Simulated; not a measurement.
# B4Ag2, r2SCAN: a self-consistent calculation at fixed positions

Program: an electronic-structure code (development build), plane waves with its own PAW datasets. The cell is strained, with displaced atoms. It was generated, and needn't be a real material.

## Input

Lengths are in Å, energies in eV and positions fractional. Keys for the starting density, mixing and convergence are left out.

```yaml
crystal:
  lattice:
    - [4.469524, 2.575083, 0.005048]
    - [-1.49803, 2.589266, 0.006345]
    - [-0.000701, 0.007509, 3.233862]
  atoms:
    - { symbol: B, position: [0.179111, 0.462782, 0.492703] }
    - { symbol: B, position: [0.625054, 0.006911, 0.564455] }
    - { symbol: B, position: [0.340353, 0.029139, 0.516056] }
    - { symbol: B, position: [0.830024, 0.474268, 0.550641] }
    - { symbol: Ag, position: [0.024146, 0.960684, 0.962733] }
    - { symbol: Ag, position: [0.504801, 0.507787, 0.065254] }
kpoints:
  mp_grid: { grid: [4, 6, 6], shift: [0.5, 0.5, 0.5] }
magnetization:
  spin_polarized: false
scf:
  occupations: { method: fermi_dirac }
  lower_state_search: "off"
hamiltonian:
  pseudopotentials: { kind: paw }
  xc: r2scan
basis:
  ecutwfc: 500
```

## Result

- Free energy: -15826.8560 eV per cell, -2637.8093 eV per atom (its zero depends on the PAW datasets)
- Energy extrapolated to zero smearing: -15826.8310 eV per cell
- Valence electrons: 50
- k-points at the start of the run: 72
- Spin: not polarised

Electrons near each atom are the smooth valence density's integral over a sphere (radii in Å: B 1.15, Ag 1.40). The spheres may overlap, only waves up to 11 Å⁻¹ are summed, and the values aren't ionic charges.

| Atom | Electrons |
|---|---|
| B 1 | 3.58 |
| B 2 | 3.66 |
| B 3 | 3.98 |
| B 4 | 3.27 |
| Ag 5 | 18.68 |
| Ag 6 | 18.83 |

Long-wave Fourier components of the smooth valence density, as its integral over the cell times exp(-iG·r), in electrons:

| h k l | d, Å | Re | Im |
|---|---|---|---|
| 1 0 0 | 5.158 | -0.98 | -2.38 |
| 0 0 1 | 3.234 | 18.7 | -0.96 |
| 0 1 0 | 2.991 | -0.23 | 2.73 |
| 1 0 1 | 2.742 | 0.92 | 6.09 |
| 1 0 -1 | 2.737 | 1.03 | -8.12 |
| 1 -1 0 | 2.590 | 19.4 | -4.25 |
| 1 1 0 | 2.586 | 19.6 | 0.02 |
| 2 0 0 | 2.579 | 20.1 | -4.03 |
| 0 1 1 | 2.201 | -0.12 | 9.40 |
| 0 1 -1 | 2.191 | 0.44 | -2.86 |
| 1 -1 -1 | 2.024 | 15.6 | -1.15 |
| 1 1 1 | 2.024 | 17.0 | -1.41 |
| 1 -1 1 | 2.019 | 17.4 | -4.87 |
| 2 0 1 | 2.018 | 16.8 | -4.54 |

This state isn't known to be the ground state.
